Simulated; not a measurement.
# Co5Y, PBEsol: a self-consistent calculation at fixed positions

Program: an electronic-structure code (development build), plane waves with its own PAW datasets. The cell is strained, with displaced atoms. It was generated, and needn't be a real material.

## Input

Lengths are in Å, energies in eV and positions fractional. Keys for the starting density, mixing and convergence are left out.

```yaml
crystal:
  lattice:
    - [4.677632, -0.153495, 0.013644]
    - [-2.471746, 4.192245, 0.0288]
    - [0.010977, 0.033093, 4.083402]
  atoms:
    - { symbol: Co, position: [0.371441, 0.713337, 0.088075], spin: 3, spin_axis: [0.00269, 0.0081, 0.99996] }
    - { symbol: Co, position: [0.708871, 0.339211, 0.016766], spin: -3, spin_axis: [0.00269, 0.0081, 0.99996] }
    - { symbol: "Y", position: [0.068783, 0.00857, 0.003545] }
    - { symbol: Co, position: [0.510263, 0.036414, 0.527946], spin: 3, spin_axis: [0.00269, 0.0081, 0.99996] }
    - { symbol: Co, position: [0.521626, 0.497579, 0.481671], spin: -3, spin_axis: [0.00269, 0.0081, 0.99996] }
    - { symbol: Co, position: [0.014405, 0.511021, 0.522032], spin: 3, spin_axis: [0.00269, 0.0081, 0.99996] }
kpoints:
  mp_grid: { grid: [5, 5, 5], shift: [0.0, 0.5, 0.0] }
magnetization:
  noncollinear: true
  spin_orbit: false
scf:
  occupations: { method: fermi_dirac, width: 0.0275 }
hamiltonian:
  pseudopotentials: { kind: paw }
  xc: pbesol
basis:
  ecutwfc: 420
```

## Result

- Free energy: -29259.4981 eV per cell, -4876.5830 eV per atom (its zero depends on the PAW datasets)
- Energy extrapolated to zero smearing: -29259.4892 eV per cell
- Valence electrons: 96
- k-points at the start of the run: 63
- Spin: spinor wavefunctions
- Total spin moment of the cell: about (0.0, 0.1, 6.7) μB

Electrons near each atom are the smooth valence density's integral over a sphere (radii in Å: Co 1.39, Y 1.40). The spheres may overlap, only waves up to 11 Å⁻¹ are summed, and the values aren't ionic charges. The spin moments are the program's own, under a smooth weight round each atom that overlaps its neighbours', so an atom can show some of a neighbour's spin and they needn't add up to the total.

| Atom | Electrons | Spin moment (x, y, z), μB |
|---|---|---|
| Co 1 | 17.12 | 0.00, 0.01, 1.41 |
| Co 2 | 17.12 | 0.00, 0.01, 1.28 |
| Y 3 | 9.17 | 0.00, 0.00, -0.13 |
| Co 4 | 17.22 | 0.00, 0.01, 1.42 |
| Co 5 | 17.07 | 0.00, 0.01, 1.50 |
| Co 6 | 17.18 | 0.00, 0.01, 1.52 |

Long-wave Fourier components of the smooth valence density, as its integral over the cell times exp(-iG·r), in electrons:

| h k l | d, Å | Re | Im |
|---|---|---|---|
| 1 -1 0 | 4.179 | -25.4 | -5.40 |
| 0 1 0 | 4.109 | -18.4 | -1.07 |
| 0 0 1 | 4.083 | -8.91 | -6.37 |
| 1 0 0 | 3.951 | -21.2 | 2.09 |
| 1 -1 -1 | 2.925 | -1.91 | 2.43 |
| 0 1 1 | 2.921 | 14.4 | 5.57 |
| 1 -1 1 | 2.916 | 7.28 | 0.62 |
| 0 1 -1 | 2.872 | 3.12 | -2.23 |
| 1 0 1 | 2.859 | 2.94 | 6.49 |
| 1 0 -1 | 2.820 | 9.37 | -4.75 |
| 1 -2 0 | 2.433 | 15.0 | -1.45 |
| 2 -1 0 | 2.335 | 12.3 | -4.40 |
| 1 1 0 | 2.298 | 12.4 | -6.75 |
| 1 -2 -1 | 2.101 | 27.1 | 6.75 |

This state isn't known to be the ground state.
